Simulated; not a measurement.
# YbAu2, HSE06: a self-consistent calculation at fixed positions

Program: an electronic-structure code (development build), plane waves with its own PAW datasets. The cell is a known structure type with other elements put in, at an estimated volume. It was generated, and needn't be a real material.

## Input

Lengths are in Å, energies in eV and positions fractional. Keys for the starting density, mixing and convergence are left out.

```yaml
crystal:
  lattice:
    - [1.81737656, 3.14778552, 0.0]
    - [-1.81737656, 3.14778552, 0.0]
    - [0.0, 0.0, 5.64684764]
  atoms:
    - { symbol: Yb, position: [0.0, 0.0, 0.0], spin: 1.0 }
    - { symbol: Au, position: [0.33333, 0.33334, 0.25] }
    - { symbol: Au, position: [0.66667, 0.66666, 0.75] }
kpoints:
  mp_grid: { grid: [6, 6, 3], shift: [0, 0, 0] }
magnetization:
  spin_polarized: true
scf:
  occupations: { method: fermi_dirac }
hamiltonian:
  pseudopotentials: { kind: paw }
  xc: hse06
basis:
  ecutwfc: 420
```

## Result

- Free energy: -40096.3855 eV per cell, -13365.4618 eV per atom (its zero depends on the PAW datasets)
- Energy extrapolated to zero smearing: -40096.3550 eV per cell
- Valence electrons: 62
- k-points at the start of the run: 17
- Spin: collinear
- Total spin moment of the cell: about 1.0 μB

Electrons near each atom are the smooth valence density's integral over a sphere (radii in Å: Yb 1.40, Au 1.40). The spheres may overlap, only waves up to 11 Å⁻¹ are summed, and the values aren't ionic charges. The spin moments are the program's own, from other spheres that don't overlap.

| Atom | Electrons | Spin moment, μB |
|---|---|---|
| Yb 1 | 22.63 | 0.96 |
| Au 2 | 18.11 | 0.01 |
| Au 3 | 18.11 | 0.01 |

Long-wave Fourier components of the smooth valence density, as the integral over the cell of the density times exp(-iG·r), in electrons:

| h k l | d, Å | Re | Im |
|---|---|---|---|
| 0 0 1 | 5.647 | 21.1 | 0.00 |
| 1 1 0 | 3.148 | 4.50 | 0.00 |
| 0 1 0 | 3.148 | 4.50 | 0.00 |
| 1 0 0 | 3.148 | 4.50 | 0.00 |
| 0 0 2 | 2.823 | -6.46 | 0.00 |
| 1 1 1 | 2.749 | 34.0 | 0.00 |
| 1 1 -1 | 2.749 | -3.40 | 0.00 |
| 0 1 1 | 2.749 | -3.40 | 0.00 |
| 0 1 -1 | 2.749 | 34.0 | 0.00 |
| 1 0 1 | 2.749 | -3.40 | 0.00 |
| 1 0 -1 | 2.749 | 34.0 | 0.00 |
| 0 1 2 | 2.102 | 19.9 | 0.00 |
| 0 1 -2 | 2.102 | 20.2 | 0.00 |
| 1 0 2 | 2.102 | 19.9 | 0.00 |

This state isn't known to be the ground state.
